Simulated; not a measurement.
# CaO, r2SCAN: a self-consistent calculation at fixed positions

Program: an electronic-structure code (development build), plane waves with its own PAW datasets. The cell matches entry 9006731 of the Crystallography Open Database, at 1.041 times its volume per atom.

## Input

Lengths are in Å, energies in eV and positions fractional. Keys for the starting density, mixing and convergence are left out.

```yaml
crystal:
  lattice:
    - [0.0, 2.4386137, 2.4386137]
    - [2.4386137, 0.0, 2.4386137]
    - [2.4386137, 2.4386137, 0.0]
  atoms:
    - { symbol: Ca, position: [0.0, 0.0, 0.0] }
    - { symbol: O, position: [0.5, 0.5, 0.5] }
kpoints:
  mp_grid: { grid: [6, 6, 6], shift: [0.0, 0.0, 0.0] }
magnetization:
  spin_polarized: false
scf:
  occupations: { method: fermi_dirac, width: 0.0164 }
  lower_state_search: "off"
hamiltonian:
  pseudopotentials: { kind: paw }
  xc: r2scan
basis:
  ecutwfc: 500
```

## Result

- Free energy: -2394.0689 eV per cell, -1197.0345 eV per atom (its zero depends on the PAW datasets)
- Energy extrapolated to zero smearing: -2394.0689 eV per cell
- Valence electrons: 16
- k-points at the start of the run: 16
- Spin: not polarised

Electrons near each atom are the smooth valence density's integral over a sphere (radii in Å: Ca 1.40, O 0.95). The spheres may overlap, only waves up to 11 Å⁻¹ are summed, and the values aren't ionic charges.

| Atom | Electrons |
|---|---|
| Ca 1 | 8.57 |
| O 2 | 5.68 |

Long-wave Fourier components of the smooth valence density, as its integral over the cell times exp(-iG·r), in electrons:

| h k l | d, Å | Re | Im |
|---|---|---|---|
| 0 0 1 | 2.816 | 0.94 | 0.00 |
| 0 1 0 | 2.816 | 0.94 | 0.00 |
| 1 0 0 | 2.816 | 0.94 | 0.00 |
| 1 1 1 | 2.816 | 0.94 | 0.00 |
| 0 1 1 | 2.439 | 8.55 | 0.00 |
| 1 0 1 | 2.439 | 8.55 | 0.00 |
| 1 1 0 | 2.439 | 8.55 | 0.00 |
| 0 1 -1 | 1.724 | 5.08 | 0.00 |
| 1 0 -1 | 1.724 | 5.08 | 0.00 |
| 1 1 2 | 1.724 | 5.08 | 0.00 |
| 1 -1 0 | 1.724 | 5.08 | 0.00 |
| 1 2 1 | 1.724 | 5.08 | 0.00 |
| 2 1 1 | 1.724 | 5.08 | 0.00 |
| 0 1 2 | 1.470 | 0.24 | 0.00 |

This state isn't known to be the ground state.
